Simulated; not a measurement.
# B, r2SCAN: a self-consistent calculation at fixed positions

Program: an electronic-structure code (development build), plane waves with its own PAW datasets. The system is an isolated atom, molecule or cluster in a periodic box.

## Input

Lengths are in Å, energies in eV and positions fractional. Keys for the starting density, mixing and convergence are left out.

```yaml
crystal:
  lattice:
    - [11.862076, 0.0, 0.0]
    - [0.0, 10.476725, 0.0]
    - [0.0, 0.0, 9.108085]
  atoms:
    - { symbol: B, position: [0.609983, 0.830754, 0.910476] }
kpoints:
  mp_grid: { grid: [1, 1, 1], shift: [0.0, 0.0, 0.0] }
magnetization:
  spin_polarized: false
scf:
  occupations: { method: fermi_dirac, width: 0.0119 }
  lower_state_search: "off"
hamiltonian:
  pseudopotentials: { kind: paw }
  xc: r2scan
basis:
  ecutwfc: 500
```

## Result

- Free energy: -149.5589 eV per cell, -149.5589 eV per atom (its zero depends on the PAW datasets)
- Energy extrapolated to zero smearing: -149.5428 eV per cell
- Valence electrons: 3
- k-points at the start of the run: 1
- Spin: not polarised

Electrons near each atom are the smooth valence density's integral over a sphere (radii in Å: B 1.15). The spheres may overlap, only waves up to 11 Å⁻¹ are summed, and the values aren't ionic charges.

| Atom | Electrons |
|---|---|
| B 1 | 1.86 |

Long-wave Fourier components of the smooth valence density, as its integral over the cell times exp(-iG·r), in electrons:

| h k l | d, Å | Re | Im |
|---|---|---|---|
| 1 0 0 | 11.862 | -2.16 | 1.79 |
| 0 1 0 | 10.477 | 1.33 | 2.40 |
| 0 0 1 | 9.108 | 2.25 | 1.42 |
| 1 1 0 | 7.853 | -2.39 | -0.94 |
| 1 -1 0 | 7.853 | 0.47 | 2.53 |
| 1 0 1 | 7.224 | -2.47 | 0.32 |
| 1 0 -1 | 7.224 | -0.78 | 2.37 |
| 0 1 1 | 6.874 | -0.14 | 2.45 |
| 0 1 -1 | 6.874 | 2.15 | 1.18 |
| 1 1 1 | 5.947 | -1.36 | -1.85 |
| 1 1 -1 | 5.947 | -2.25 | 0.43 |
| 1 -1 1 | 5.947 | -0.85 | 2.13 |
| 1 -1 -1 | 5.947 | 1.56 | 1.69 |
| 2 0 0 | 5.931 | 0.43 | -2.26 |

A later search on this cell and these settings reached a state 26 meV per atom lower, so the state above isn't the ground state.
